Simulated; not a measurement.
# In4S8Mn2, PBE: a self-consistent calculation at fixed positions

Program: an electronic-structure code (development build), plane waves with its own PAW datasets. The cell is a slab in vacuum. It was generated, and needn't be a real material.

## Input

Lengths are in Å, energies in eV and positions fractional. Keys for the starting density, mixing and convergence are left out.

```yaml
crystal:
  lattice:
    - [7.238648, 0.0, 0.0]
    - [3.659294, -6.403822, 0.0]
    - [0.0, 0.0, 16.642535]
  atoms:
    - { symbol: In, position: [0.902661, 0.936058, 0.317152] }
    - { symbol: In, position: [0.38375, 0.939838, 0.30366] }
    - { symbol: In, position: [0.900935, 0.43156, 0.323736] }
    - { symbol: In, position: [0.750081, 0.747322, 0.145438] }
    - { symbol: S, position: [0.579348, 0.582134, 0.219427] }
    - { symbol: S, position: [0.425459, 0.926962, 0.043772] }
    - { symbol: S, position: [0.579215, 0.082879, 0.241106] }
    - { symbol: S, position: [0.070467, 0.074474, 0.232329] }
    - { symbol: S, position: [0.072067, 0.57109, 0.228058] }
    - { symbol: S, position: [0.898808, 0.903916, 0.038912] }
    - { symbol: S, position: [0.407674, 0.43885, 0.052734] }
    - { symbol: S, position: [0.871959, 0.449376, 0.049624] }
    - { symbol: Mn, position: [0.058625, 0.105506, 0.093216] }
    - { symbol: Mn, position: [0.409299, 0.424862, 0.178246] }
kpoints:
  mp_grid: { grid: [3, 3, 1], shift: [0.0, 0.0, 0.0] }
magnetization:
  spin_polarized: false
scf:
  occupations: { method: fermi_dirac }
  lower_state_search: "off"
hamiltonian:
  pseudopotentials: { kind: paw }
  xc: pbe
basis:
  ecutwfc: 420
```

## Result

- Free energy: -37403.3363 eV per cell, -2671.6669 eV per atom (its zero depends on the PAW datasets)
- Energy extrapolated to zero smearing: -37403.1209 eV per cell
- Valence electrons: 130
- k-points at the start of the run: 5
- Spin: not polarised

Electrons near each atom are the smooth valence density's integral over a sphere (radii in Å: In 1.40, S 1.32, Mn 1.40). The spheres may overlap, only waves up to 11 Å⁻¹ are summed, and the values aren't ionic charges.

| Atom | Electrons |
|---|---|
| In 1 | 11.55 |
| In 2 | 11.61 |
| In 3 | 11.41 |
| In 4 | 11.59 |
| S 5 | 5.46 |
| S 6 | 5.05 |
| S 7 | 5.47 |
| S 8 | 5.54 |
| S 9 | 5.43 |
| S 10 | 5.05 |
| S 11 | 5.08 |
| S 12 | 5.16 |
| Mn 13 | 14.25 |
| Mn 14 | 14.81 |

Long-wave Fourier components of the smooth valence density, as its integral over the cell times exp(-iG·r), in electrons:

| h k l | d, Å | Re | Im |
|---|---|---|---|
| 0 0 1 | 16.642 | 36.8 | -96.1 |
| 0 0 2 | 8.321 | -33.2 | -26.8 |
| 0 1 0 | 6.404 | 8.14 | 2.05 |
| 1 1 0 | 6.319 | -2.64 | -10.1 |
| 1 0 0 | 6.285 | 10.3 | 6.42 |
| 0 1 1 | 5.977 | 1.52 | -6.08 |
| 0 1 -1 | 5.977 | -3.15 | 2.20 |
| 1 1 1 | 5.907 | -2.09 | 2.05 |
| 1 1 -1 | 5.907 | 8.55 | -4.19 |
| 1 0 1 | 5.880 | 4.27 | -6.91 |
| 1 0 -1 | 5.880 | -5.20 | 2.99 |
| 0 0 3 | 5.548 | 9.91 | -0.47 |
| 0 1 2 | 5.075 | -0.19 | 4.54 |
| 0 1 -2 | 5.075 | 5.54 | -11.3 |

This state isn't known to be the ground state.
